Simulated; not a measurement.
# CdHgO2, r2SCAN: a self-consistent calculation at fixed positions

Program: an electronic-structure code (development build), plane waves with its own PAW datasets. The cell is strained, with displaced atoms. It was generated, and needn't be a real material.

## Input

Lengths are in Å, energies in eV and positions fractional. Keys for the starting density, mixing and convergence are left out.

```yaml
crystal:
  lattice:
    - [3.010501, 1.733744, 0.047924]
    - [2.975797, -1.674098, -0.033988]
    - [0.116572, -0.138099, -6.105413]
  atoms:
    - { symbol: Cd, position: [0.995254, 0.044163, 0.01005] }
    - { symbol: Hg, position: [0.528174, 0.501526, 0.487734] }
    - { symbol: O, position: [0.334131, 0.395325, 0.214511] }
    - { symbol: O, position: [0.695255, 0.593938, 0.78053] }
kpoints:
  mp_grid: { grid: [6, 6, 3], shift: [0.5, 0.5, 0.0] }
magnetization:
  spin_polarized: false
scf:
  occupations: { method: cold, width: 0.0126 }
  lower_state_search: "off"
hamiltonian:
  pseudopotentials: { kind: paw }
  xc: r2scan
basis:
  ecutwfc: 500
```

## Result

- Free energy: -23230.9830 eV per cell, -5807.7457 eV per atom (its zero depends on the PAW datasets)
- Energy extrapolated to zero smearing: -23230.9830 eV per cell
- Valence electrons: 52
- k-points at the start of the run: 54
- Spin: not polarised

Electrons near each atom are the smooth valence density's integral over a sphere (radii in Å: Cd 1.40, Hg 1.40, O 0.95). The spheres may overlap, only waves up to 11 Å⁻¹ are summed, and the values aren't ionic charges.

| Atom | Electrons |
|---|---|
| Cd 1 | 18.70 |
| Hg 2 | 18.94 |
| O 3 | 5.70 |
| O 4 | 5.67 |

Long-wave Fourier components of the smooth valence density, as its integral over the cell times exp(-iG·r), in electrons:

| h k l | d, Å | Re | Im |
|---|---|---|---|
| 0 0 1 | 6.101 | 2.66 | -2.39 |
| 0 0 2 | 3.050 | 17.6 | -0.01 |
| 1 1 0 | 2.992 | 23.5 | -5.48 |
| 1 0 0 | 2.986 | -2.55 | 2.92 |
| 0 1 0 | 2.933 | -6.63 | -3.75 |
| 1 0 -1 | 2.717 | 30.1 | -2.42 |
| 1 1 1 | 2.705 | 8.31 | -2.91 |
| 0 1 1 | 2.695 | 16.9 | -3.71 |
| 1 1 -1 | 2.668 | -6.76 | 1.26 |
| 1 0 1 | 2.649 | 15.4 | -0.92 |
| 0 1 -1 | 2.594 | 26.0 | -3.46 |
| 1 0 -2 | 2.169 | 6.78 | 3.87 |
| 0 1 2 | 2.168 | 4.00 | -5.10 |
| 1 1 2 | 2.155 | 22.3 | -4.14 |

This state isn't known to be the ground state.
